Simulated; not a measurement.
# Br8La2, HSE06: a self-consistent calculation at fixed positions

Program: an electronic-structure code (development build), plane waves with its own PAW datasets. The cell is a known structure type with other elements put in, at an estimated volume. It was generated, and needn't be a real material.

## Input

Lengths are in Å, energies in eV and positions fractional. Keys for the starting density, mixing and convergence are left out.

```yaml
crystal:
  lattice:
    - [0.0, 7.471473, 0.0]
    - [4.294438, -3.735736, 4.843941]
    - [4.619206, 3.735736, -4.843941]
  atoms:
    - { symbol: Br, position: [0.66734, 0.19182, 0.85714] }
    - { symbol: Br, position: [0.33266, 0.80818, 0.14286] }
    - { symbol: Br, position: [0.26673, 0.7441, 0.69806] }
    - { symbol: Br, position: [0.22069, 0.2559, 0.30194] }
    - { symbol: Br, position: [0.73327, 0.2559, 0.30194] }
    - { symbol: Br, position: [0.77931, 0.7441, 0.69806] }
    - { symbol: Br, position: [0.2132, 0.24133, 0.81493] }
    - { symbol: Br, position: [0.7868, 0.75867, 0.18507] }
    - { symbol: La, position: [0.22198, 0.0, 0.0] }
    - { symbol: La, position: [0.77802, 0.0, 0.0] }
kpoints:
  mp_grid: { grid: [2, 2, 2], shift: [0, 0, 0] }
magnetization:
  spin_polarized: false
scf:
  occupations: { method: fermi_dirac }
hamiltonian:
  pseudopotentials: { kind: paw }
  xc: hse06
basis:
  ecutwfc: 420
```

## Result

The hybrid ran on the mesh above. Its free energy and density were then corrected to a 3×3×3 mesh, by adding the change that a PBE run showed between the two meshes.

- Free energy: -34796.5228 eV per cell, -3479.6523 eV per atom (its zero depends on the PAW datasets)
- Valence electrons: 78
- k-points at the start of the run: 6
- Spin: not polarised

Electrons near each atom are the smooth valence density's integral over a sphere (radii in Å: Br 1.40, La 1.40). The spheres may overlap, only waves up to 11 Å⁻¹ are summed, and the values aren't ionic charges.

| Atom | Electrons |
|---|---|
| Br 1 | 6.29 |
| Br 2 | 6.29 |
| Br 3 | 6.09 |
| Br 4 | 6.09 |
| Br 5 | 6.09 |
| Br 6 | 6.09 |
| Br 7 | 6.29 |
| Br 8 | 6.29 |
| La 9 | 8.66 |
| La 10 | 8.66 |

Long-wave Fourier components of the smooth valence density, as its integral over the cell times exp(-iG·r), in electrons:

| h k l | d, Å | Re | Im |
|---|---|---|---|
| 0 0 1 | 6.670 | 21.7 | 0.00 |
| 0 1 0 | 6.451 | 20.9 | 0.00 |
| 1 0 0 | 5.916 | 0.69 | 0.00 |
| 1 -1 1 | 5.916 | 0.69 | 0.00 |
| 1 0 1 | 5.725 | 2.56 | 0.00 |
| 1 -1 0 | 5.725 | 2.56 | 0.00 |
| 0 1 -1 | 4.844 | 19.1 | 0.00 |
| 0 1 1 | 4.454 | 13.3 | 0.00 |
| 1 0 -1 | 3.738 | -1.84 | 0.00 |
| 1 -1 2 | 3.738 | -1.84 | 0.00 |
| 2 -1 1 | 3.736 | -9.89 | 0.00 |
| 1 1 0 | 3.659 | -0.66 | 0.00 |
| 1 -2 1 | 3.659 | -0.66 | 0.00 |
| 1 0 2 | 3.594 | -0.08 | 0.00 |

This state isn't known to be the ground state.
